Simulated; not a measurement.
# WFeBa2O6, PBE: a self-consistent calculation at fixed positions

Program: an electronic-structure code (development build), plane waves with its own PAW datasets. The cell is strained, with displaced atoms. It was generated, and needn't be a real material.

## Input

Lengths are in Å, energies in eV and positions fractional. Keys for the starting density, mixing and convergence are left out.

```yaml
crystal:
  lattice:
    - [-2.916402, 3.065839, 4.248377]
    - [2.918096, -2.90155, 4.133216]
    - [2.875829, 2.860977, -4.132016]
  atoms:
    - { symbol: W, position: [0.978422, 0.978907, 0.977295] }
    - { symbol: Fe, position: [0.489115, 0.466259, 0.981097] }
    - { symbol: Ba, position: [0.73926, 0.275694, 0.505431] }
    - { symbol: Ba, position: [0.278966, 0.740359, 0.516263] }
    - { symbol: O, position: [0.242078, 0.234192, 0.475737] }
    - { symbol: O, position: [0.243279, 0.775988, 0.980309] }
    - { symbol: O, position: [0.759409, 0.778669, 0.519272] }
    - { symbol: O, position: [0.758904, 0.258426, 0.024177] }
    - { symbol: O, position: [0.223802, 0.210041, 0.990529] }
    - { symbol: O, position: [0.770644, 0.755365, 0.015563] }
kpoints:
  mp_grid: { grid: [4, 4, 5], shift: [0.0, 0.5, 0.5] }
magnetization:
  spin_polarized: false
scf:
  occupations: { method: fermi_dirac }
  lower_state_search: "off"
hamiltonian:
  pseudopotentials: { kind: paw }
  xc: pbe
basis:
  ecutwfc: 420
```

## Result

- Free energy: -30175.4244 eV per cell, -3017.5424 eV per atom (its zero depends on the PAW datasets)
- Energy extrapolated to zero smearing: -30175.3736 eV per cell
- Valence electrons: 86
- k-points at the start of the run: 40
- Spin: not polarised

Electrons near each atom are the smooth valence density's integral over a sphere (radii in Å: W 1.40, Fe 1.40, Ba 1.40, O 0.95). The spheres may overlap, only waves up to 11 Å⁻¹ are summed, and the values aren't ionic charges.

| Atom | Electrons |
|---|---|
| W 1 | 13.04 |
| Fe 2 | 15.40 |
| Ba 3 | 7.37 |
| Ba 4 | 7.37 |
| O 5 | 5.64 |
| O 6 | 5.66 |
| O 7 | 5.70 |
| O 8 | 5.65 |
| O 9 | 5.68 |
| O 10 | 5.65 |

Long-wave Fourier components of the smooth valence density, as its integral over the cell times exp(-iG·r), in electrons:

| h k l | d, Å | Re | Im |
|---|---|---|---|
| 1 0 0 | 4.928 | -2.24 | 0.51 |
| 0 1 0 | 4.767 | -0.91 | -1.48 |
| 1 0 -1 | 4.763 | -1.59 | 0.66 |
| 0 1 -1 | 4.749 | 1.18 | -1.42 |
| 1 1 -1 | 4.188 | 22.0 | 0.57 |
| 1 -1 0 | 4.171 | 22.3 | -3.43 |
| 0 0 1 | 4.113 | 21.9 | 3.12 |
| 2 0 -1 | 2.996 | 16.2 | 0.08 |
| 1 1 0 | 2.976 | 16.0 | 2.58 |
| 1 -1 1 | 2.962 | 15.9 | -1.94 |
| 0 2 -1 | 2.916 | 15.6 | 2.88 |
| 1 -1 -1 | 2.897 | 15.2 | -5.32 |
| 1 1 -2 | 2.895 | 15.4 | -0.97 |
| 2 1 -1 | 2.565 | -6.55 | -1.32 |

This state isn't known to be the ground state.
